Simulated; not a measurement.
# LuC2, r2SCAN: a self-consistent calculation at fixed positions

Program: an electronic-structure code (development build), plane waves with its own PAW datasets. The cell is a known structure type with other elements put in, at an estimated volume. It was generated, and needn't be a real material.

## Input

Lengths are in Å, energies in eV and positions fractional. Keys for the starting density, mixing and convergence are left out.

```yaml
crystal:
  lattice:
    - [0.0, 3.601234, 0.0]
    - [3.601234, 0.0, 0.0]
    - [1.800617, 1.800617, -3.039192]
  atoms:
    - { symbol: Lu, position: [0.0, 0.0, 0.0] }
    - { symbol: C, position: [0.3957, 0.3957, 0.2086] }
    - { symbol: C, position: [0.6043, 0.6043, 0.7914] }
kpoints:
  mp_grid: { grid: [6, 6, 6], shift: [0.0, 0.0, 0.5] }
magnetization:
  spin_polarized: false
scf:
  occupations: { method: fermi_dirac }
  lower_state_search: "off"
hamiltonian:
  pseudopotentials: { kind: paw }
  xc: r2scan
basis:
  ecutwfc: 500
```

## Result

- Free energy: -15247.9677 eV per cell, -5082.6559 eV per atom (its zero depends on the PAW datasets)
- Energy extrapolated to zero smearing: -15247.9578 eV per cell
- Valence electrons: 33
- k-points at the start of the run: 28
- Spin: not polarised

Electrons near each atom are the smooth valence density's integral over a sphere (radii in Å: Lu 1.40, C 1.06). The spheres may overlap, only waves up to 11 Å⁻¹ are summed, and the values aren't ionic charges.

| Atom | Electrons |
|---|---|
| Lu 1 | 22.92 |
| C 2 | 4.34 |
| C 3 | 4.34 |

Long-wave Fourier components of the smooth valence density, as its integral over the cell times exp(-iG·r), in electrons:

| h k l | d, Å | Re | Im |
|---|---|---|---|
| 0 1 0 | 3.098 | 13.6 | 0.00 |
| 0 1 1 | 3.098 | 13.6 | 0.00 |
| 1 0 0 | 3.098 | 13.6 | 0.00 |
| 1 0 1 | 3.098 | 13.6 | 0.00 |
| 0 0 1 | 3.039 | 18.3 | 0.00 |
| 1 1 1 | 2.546 | 19.5 | 0.00 |
| 1 -1 0 | 2.546 | 19.5 | 0.00 |
| 1 1 0 | 1.952 | 12.8 | 0.00 |
| 1 1 2 | 1.952 | 12.8 | 0.00 |
| 1 -1 1 | 1.952 | 12.8 | 0.00 |
| 1 -1 -1 | 1.952 | 12.8 | 0.00 |
| 0 2 1 | 1.801 | 13.1 | 0.00 |
| 2 0 1 | 1.801 | 13.1 | 0.00 |
| 0 1 2 | 1.766 | 11.4 | 0.00 |

This state isn't known to be the ground state.
